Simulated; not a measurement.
# Ba3ReNb2O9, r2SCAN: a self-consistent calculation at fixed positions

Program: an electronic-structure code (development build), plane waves with its own PAW datasets. The cell is a slab in vacuum. It was generated, and needn't be a real material.

## Input

Lengths are in Å, energies in eV and positions fractional. Keys for the starting density, mixing and convergence are left out.

```yaml
crystal:
  lattice:
    - [5.93269, 0.0, 0.0]
    - [-0.002, 7.284826, 0.0]
    - [0.0, 0.0, 21.29569222]
  atoms:
    - { symbol: Ba, position: [0.043012, 0.340461, 0.51593889] }
    - { symbol: Ba, position: [0.537435, 0.661542, 0.43883584] }
    - { symbol: Ba, position: [0.530132, 0.994218, 0.6001685] }
    - { symbol: Re, position: [0.534458, 0.486479, 0.59268889] }
    - { symbol: Nb, position: [0.037052, 0.824751, 0.51739008] }
    - { symbol: Nb, position: [0.539769, 0.186017, 0.44366949] }
    - { symbol: O, position: [0.053715, 0.989639, 0.60085824] }
    - { symbol: O, position: [0.788419, 0.998959, 0.48096389] }
    - { symbol: O, position: [0.30344, 0.994809, 0.48293336] }
    - { symbol: O, position: [0.035979, 0.67447, 0.44341152] }
    - { symbol: O, position: [0.290544, 0.684462, 0.5606677] }
    - { symbol: O, position: [0.805031, 0.68049, 0.55778871] }
    - { symbol: O, position: [0.303097, 0.342493, 0.39914176] }
    - { symbol: O, position: [0.529998, 0.317723, 0.51208335] }
    - { symbol: O, position: [0.785145, 0.327636, 0.39941454] }
kpoints:
  mp_grid: { grid: [3, 3, 1], shift: [0.5, 0.0, 0.0] }
magnetization:
  spin_polarized: false
scf:
  occupations: { method: fermi_dirac, width: 0.0281 }
  lower_state_search: "off"
hamiltonian:
  pseudopotentials: { kind: paw }
  xc: r2scan
efield:
  axis: 3
  dipole_correction: true
basis:
  ecutwfc: 500
```

## Result

- Free energy: -43023.5387 eV per cell, -2868.2359 eV per atom (its zero depends on the PAW datasets)
- Energy extrapolated to zero smearing: -43023.5112 eV per cell
- Valence electrons: 125
- k-points at the start of the run: 5
- Spin: not polarised

Electrons near each atom are the smooth valence density's integral over a sphere (radii in Å: Ba 1.40, Re 1.40, Nb 1.40, O 0.95). The spheres may overlap, only waves up to 11 Å⁻¹ are summed, and the values aren't ionic charges.

| Atom | Electrons |
|---|---|
| Ba 1 | 7.33 |
| Ba 2 | 7.32 |
| Ba 3 | 7.32 |
| Re 4 | 13.30 |
| Nb 5 | 11.74 |
| Nb 6 | 11.97 |
| O 7 | 5.56 |
| O 8 | 5.69 |
| O 9 | 5.69 |
| O 10 | 5.65 |
| O 11 | 5.66 |
| O 12 | 5.68 |
| O 13 | 5.53 |
| O 14 | 5.87 |
| O 15 | 5.53 |

Long-wave Fourier components of the smooth valence density, as its integral over the cell times exp(-iG·r), in electrons:

| h k l | d, Å | Re | Im |
|---|---|---|---|
| 0 0 1 | 21.296 | -113 | 5.86 |
| 0 0 2 | 10.648 | 80.5 | -8.48 |
| 0 1 0 | 7.285 | -2.69 | -0.26 |
| 0 0 3 | 7.099 | -40.7 | 6.72 |
| 0 1 1 | 6.893 | -7.53 | 1.37 |
| 0 1 -1 | 6.893 | 10.4 | -3.34 |
| 0 1 2 | 6.012 | 17.0 | 1.33 |
| 0 1 -2 | 6.012 | -13.0 | 6.40 |
| 1 0 0 | 5.933 | -13.9 | 1.83 |
| 1 0 1 | 5.715 | 11.4 | -2.95 |
| 1 0 -1 | 5.715 | 10.1 | 0.22 |
| 0 0 4 | 5.324 | 6.58 | -1.96 |
| 1 0 2 | 5.183 | -4.23 | 1.52 |
| 1 0 -2 | 5.183 | -1.57 | -1.18 |

This state isn't known to be the ground state.
